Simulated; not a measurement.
# Hf8, r2SCAN: a self-consistent calculation at fixed positions

Program: an electronic-structure code (development build), plane waves with its own PAW datasets. The cell is disordered. It was generated, and needn't be a real material.

## Input

Lengths are in Å, energies in eV and positions fractional. Keys for the starting density, mixing and convergence are left out.

```yaml
crystal:
  lattice:
    - [5.405634, -0.092793, -1.029546]
    - [-1.470879, 7.113559, -0.024093]
    - [-0.59372, -0.395736, 5.153501]
  atoms:
    - { symbol: Hf, position: [0.390935, 0.629991, 0.772148] }
    - { symbol: Hf, position: [0.420353, 0.973686, 0.502838] }
    - { symbol: Hf, position: [0.6007, 0.274997, 0.004682] }
    - { symbol: Hf, position: [0.146415, 0.957841, 0.908345] }
    - { symbol: Hf, position: [0.173668, 0.380209, 0.151806] }
    - { symbol: Hf, position: [0.823835, 0.492672, 0.645021] }
    - { symbol: Hf, position: [0.911231, 0.066421, 0.377148] }
    - { symbol: Hf, position: [0.898963, 0.677577, 0.186617] }
kpoints:
  mp_grid: { grid: [4, 3, 4], shift: [0.0, 0.5, 0.5] }
magnetization:
  spin_polarized: false
scf:
  occupations: { method: gaussian, width: 0.0155 }
  lower_state_search: "off"
hamiltonian:
  pseudopotentials: { kind: paw }
  xc: r2scan
basis:
  ecutwfc: 500
```

## Result

- Free energy: -125859.1606 eV per cell, -15732.3951 eV per atom (its zero depends on the PAW datasets)
- Energy extrapolated to zero smearing: -125859.1602 eV per cell
- Valence electrons: 208
- k-points at the start of the run: 24
- Spin: not polarised

Electrons near each atom are the smooth valence density's integral over a sphere (radii in Å: Hf 1.40). The spheres may overlap, only waves up to 11 Å⁻¹ are summed, and the values aren't ionic charges.

| Atom | Electrons |
|---|---|
| Hf 1 | 24.00 |
| Hf 2 | 24.02 |
| Hf 3 | 24.14 |
| Hf 4 | 24.04 |
| Hf 5 | 24.02 |
| Hf 6 | 24.03 |
| Hf 7 | 24.10 |
| Hf 8 | 24.16 |

Long-wave Fourier components of the smooth valence density, as its integral over the cell times exp(-iG·r), in electrons:

| h k l | d, Å | Re | Im |
|---|---|---|---|
| 0 1 0 | 7.037 | -3.45 | -1.66 |
| 1 0 0 | 5.100 | 15.9 | -4.20 |
| 0 0 1 | 4.929 | 13.6 | -2.65 |
| 1 -1 0 | 4.707 | -9.47 | -26.4 |
| 0 1 -1 | 4.302 | -4.10 | -0.04 |
| 1 0 -1 | 4.284 | -8.45 | 18.8 |
| 1 -1 -1 | 3.821 | 5.73 | -3.83 |
| 0 1 1 | 3.816 | -38.6 | -22.3 |
| 1 1 0 | 3.724 | 9.10 | -12.5 |
| 0 2 0 | 3.519 | 36.6 | -5.68 |
| 1 1 -1 | 3.517 | -20.3 | -6.22 |
| 1 -2 0 | 3.293 | -6.36 | -11.5 |
| 1 -1 1 | 3.099 | 28.0 | -34.9 |
| 1 0 1 | 3.090 | 13.1 | -47.3 |

This state isn't known to be the ground state.
